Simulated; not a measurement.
# GaNiF6, PBE +U: a self-consistent calculation at fixed positions

Program: an electronic-structure code (development build), plane waves with its own PAW datasets. The cell is a known structure type with other elements put in, then strained and with its atoms displaced. It was generated, and needn't be a real material.

## Input

Lengths are in Å, energies in eV and positions fractional. Keys for the starting density, mixing and convergence are left out.

```yaml
crystal:
  lattice:
    - [2.438879, 4.251952, 0.004153]
    - [-2.460479, 4.264423, -0.021974]
    - [0.030602, -2.848004, 4.368094]
  atoms:
    - { symbol: Ga, position: [0.454427, 0.534007, 0.491732] }
    - { symbol: Ni, position: [0.952571, 0.036789, 0.002655] }
    - { symbol: F, position: [0.240611, 0.598592, 0.738029] }
    - { symbol: F, position: [0.913551, 0.200968, 0.77701] }
    - { symbol: F, position: [0.608361, 0.911504, 0.76893] }
    - { symbol: F, position: [0.7559, 0.408907, 0.237348] }
    - { symbol: F, position: [0.127015, 0.749756, 0.216664] }
    - { symbol: F, position: [0.385465, 0.085841, 0.192555] }
kpoints:
  mp_grid: { grid: [5, 5, 4], shift: [0.5, 0.5, 0.5] }
magnetization:
  spin_polarized: true
scf:
  occupations: { method: cold, width: 0.0219 }
hamiltonian:
  pseudopotentials: { kind: paw }
  xc: pbe
  hubbard:
    projectors: all-electron-ortho-atomic
    sites: [{ species: Ni, l: d, u: 7.42, j: 0.97 }]
basis:
  ecutwfc: 420
```

## Result

- Free energy: -14468.6590 eV per cell, -1808.5824 eV per atom (its zero depends on the PAW datasets)
- Energy extrapolated to zero smearing: -14468.6590 eV per cell
- Valence electrons: 73
- k-points at the start of the run: 50
- Spin: collinear
- Total spin moment of the cell: about 1.0 μB

Electrons near each atom are the smooth valence density's integral over a sphere (radii in Å: Ga 1.40, Ni 1.38, F 0.96). The spheres may overlap, only waves up to 11 Å⁻¹ are summed, and the values aren't ionic charges. The spin moments are the program's own, from other spheres that don't overlap.

| Atom | Electrons | Spin moment, μB |
|---|---|---|
| Ga 1 | 12.53 | 0.00 |
| Ni 2 | 19.72 | 0.86 |
| F 3 | 6.72 | 0.02 |
| F 4 | 6.80 | -0.06 |
| F 5 | 6.77 | 0.01 |
| F 6 | 6.78 | 0.05 |
| F 7 | 6.78 | 0.01 |
| F 8 | 6.68 | 0.00 |

Eigenvalues of the Hubbard occupation matrices (spin up; spin down):

- Ni 2 3d: 0.44 0.99 1.00 1.00 1.00; 0.19 0.31 1.00 1.00 1.00

Long-wave Fourier components of the smooth valence density, as its integral over the cell times exp(-iG·r), in electrons:

| h k l | d, Å | Re | Im |
|---|---|---|---|
| 0 0 1 | 4.362 | 10.2 | -0.42 |
| 1 1 -1 | 4.054 | 7.67 | 0.08 |
| 1 0 0 | 4.040 | 5.17 | 0.04 |
| 0 1 0 | 4.034 | 6.74 | -0.63 |
| 0 1 -1 | 3.586 | 27.0 | -8.67 |
| 1 1 0 | 3.562 | 26.7 | 1.52 |
| 1 0 -1 | 3.545 | 25.0 | 5.58 |
| 1 1 -2 | 2.599 | 15.3 | -0.04 |
| 1 0 1 | 2.599 | 17.0 | 6.43 |
| 0 1 1 | 2.580 | 21.2 | -3.33 |
| 1 2 -1 | 2.462 | 1.33 | -3.84 |
| 2 1 -1 | 2.451 | 9.70 | 7.55 |
| 1 -1 0 | 2.450 | 4.01 | 11.0 |
| 0 1 -2 | 2.241 | 2.15 | -0.68 |

This state isn't known to be the ground state.
